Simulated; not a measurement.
# Tl2Se4Al2, r2SCAN: a self-consistent calculation at fixed positions

Program: an electronic-structure code (development build), plane waves with its own PAW datasets. The cell is strained, with displaced atoms. It was generated, and needn't be a real material.

## Input

Lengths are in Å, energies in eV and positions fractional. Keys for the starting density, mixing and convergence are left out.

```yaml
crystal:
  lattice:
    - [-0.038456, 0.084746, 6.411865]
    - [4.1947, -3.873853, 3.126743]
    - [4.207662, 3.848359, -3.176179]
  atoms:
    - { symbol: Tl, position: [0.259685, 0.004592, 0.000173] }
    - { symbol: Tl, position: [0.75412, 0.020142, 0.000718] }
    - { symbol: Se, position: [0.64883, 0.489965, 0.814484] }
    - { symbol: Se, position: [0.181276, 0.159603, 0.511937] }
    - { symbol: Se, position: [0.318014, 0.498126, 0.164607] }
    - { symbol: Se, position: [0.823608, 0.83834, 0.489615] }
    - { symbol: Al, position: [0.72931, 0.511453, 0.507113] }
    - { symbol: Al, position: [0.255987, 0.505475, 0.509133] }
kpoints:
  mp_grid: { grid: [4, 3, 3], shift: [0.0, 0.0, 0.0] }
magnetization:
  spin_polarized: false
scf:
  occupations: { method: tetrahedron }
  lower_state_search: "off"
hamiltonian:
  pseudopotentials: { kind: paw }
  xc: r2scan
basis:
  ecutwfc: 500
```

## Result

- Free energy: -45916.9939 eV per cell, -5739.6242 eV per atom (its zero depends on the PAW datasets)
- Valence electrons: 96
- k-points at the start of the run: 19
- Spin: not polarised

Electrons near each atom are the smooth valence density's integral over a sphere (radii in Å: Tl 1.40, Se 1.40, Al 1.40). The spheres may overlap, only waves up to 11 Å⁻¹ are summed, and the values aren't ionic charges.

| Atom | Electrons |
|---|---|
| Tl 1 | 11.18 |
| Tl 2 | 11.17 |
| Se 3 | 15.23 |
| Se 4 | 15.02 |
| Se 5 | 15.09 |
| Se 6 | 15.05 |
| Al 7 | 2.01 |
| Al 8 | 2.15 |

Long-wave Fourier components of the smooth valence density, as the integral over the cell of the density times exp(-iG·r), in electrons:

| h k l | d, Å | Re | Im |
|---|---|---|---|
| 0 1 0 | 5.736 | 4.26 | -2.42 |
| 0 0 1 | 5.701 | 2.05 | 1.08 |
| 1 0 -1 | 5.125 | 1.07 | 0.77 |
| 1 1 0 | 5.067 | 0.55 | 2.15 |
| 1 0 0 | 5.021 | -2.58 | -1.67 |
| 1 1 -1 | 4.889 | -0.75 | -1.21 |
| 0 1 1 | 4.201 | -2.87 | -2.80 |
| 0 1 -1 | 3.902 | -7.50 | -1.10 |
| 1 -1 -1 | 3.243 | -37.0 | 0.29 |
| 2 1 -1 | 3.205 | 29.7 | 5.92 |
| 1 1 1 | 3.201 | 36.1 | 4.43 |
| 1 0 -2 | 3.194 | 34.9 | -0.71 |
| 1 2 0 | 3.178 | -33.9 | -2.41 |
| 1 -1 0 | 3.143 | 32.5 | 0.18 |

This state isn't known to be the ground state.
